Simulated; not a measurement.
# Fe2O6Bi2, PBE +U: a self-consistent calculation at fixed positions

Program: an electronic-structure code (development build), plane waves with its own PAW datasets. The cell matches entry 1531017 of the Crystallography Open Database, at 0.978 times its volume per atom.

## Input

Lengths are in Å, energies in eV and positions fractional. Keys for the starting density, mixing and convergence are left out.

```yaml
crystal:
  lattice:
    - [7.84627488, 0.0, 0.0]
    - [0.0273885, 3.92303817, 0.0]
    - [0.0273885, 0.02719989, 3.92294883]
  atoms:
    - { symbol: Fe, position: [0.25, 0.5, 0.5], spin: 4.0 }
    - { symbol: Fe, position: [0.75, 0.5, 0.5], spin: 4.0 }
    - { symbol: O, position: [0.0, 0.5, 0.5] }
    - { symbol: O, position: [0.5, 0.5, 0.5] }
    - { symbol: O, position: [0.25, 0.0, 0.5] }
    - { symbol: O, position: [0.75, 0.0, 0.5] }
    - { symbol: O, position: [0.25, 0.5, 0.0] }
    - { symbol: O, position: [0.75, 0.5, 0.0] }
    - { symbol: Bi, position: [0.0, 0.0, 0.0] }
    - { symbol: Bi, position: [0.5, 0.0, 0.0] }
kpoints:
  mp_grid: { grid: [3, 5, 5], shift: [0.0, 0.0, 0.0] }
magnetization:
  spin_polarized: true
scf:
  occupations: { method: tetrahedron }
  lower_state_search: full
hamiltonian:
  pseudopotentials: { kind: paw }
  xc: pbe
  hubbard:
    projectors: all-electron-ortho-atomic
    sites: [{ species: Fe, l: d, u_eff: 1.94 }]
basis:
  ecutwfc: 420
```

## Result

- Free energy: -37151.7916 eV per cell, -3715.1792 eV per atom (its zero depends on the PAW datasets)
- Valence electrons: 98
- k-points at the start of the run: 38 (the crystal's symmetry wasn't imposed)
- Spin: collinear
- Total spin moment of the cell: about 0.0 μB

Electrons near each atom are the smooth valence density's integral over a sphere (radii in Å: Fe 1.40, O 0.95, Bi 1.40). The spheres may overlap, only waves up to 11 Å⁻¹ are summed, and the values aren't ionic charges. The spin moments are the program's own, from other spheres that don't overlap.

| Atom | Electrons | Spin moment, μB |
|---|---|---|
| Fe 1 | 16.30 | -3.69 |
| Fe 2 | 16.30 | 3.69 |
| O 3 | 5.66 | 0.00 |
| O 4 | 5.66 | 0.00 |
| O 5 | 5.66 | -0.15 |
| O 6 | 5.66 | 0.15 |
| O 7 | 5.66 | -0.15 |
| O 8 | 5.66 | 0.15 |
| Bi 9 | 12.36 | 0.00 |
| Bi 10 | 12.36 | 0.00 |

Long-wave Fourier components of the smooth valence density, as its integral over the cell times exp(-iG·r), in electrons:

| h k l | d, Å | Re | Im |
|---|---|---|---|
| 0 0 1 | 3.923 | -16.0 | 0.00 |
| 2 0 0 | 3.923 | -16.0 | 0.00 |
| 0 1 0 | 3.923 | -16.0 | 0.00 |
| 2 0 1 | 2.784 | 27.2 | 0.00 |
| 0 1 1 | 2.784 | 27.3 | 0.00 |
| 2 1 0 | 2.784 | 27.2 | 0.00 |
| 2 0 -1 | 2.764 | 27.1 | 0.00 |
| 2 -1 0 | 2.764 | 27.1 | 0.00 |
| 0 1 -1 | 2.764 | 27.1 | 0.00 |
| 2 1 1 | 2.281 | 13.7 | 0.00 |
| 2 -1 -1 | 2.260 | 13.5 | 0.00 |
| 2 1 -1 | 2.260 | 13.5 | 0.00 |
| 2 -1 1 | 2.260 | 13.5 | 0.00 |
| 0 0 2 | 1.962 | 42.6 | 0.00 |

This state isn't known to be the ground state.
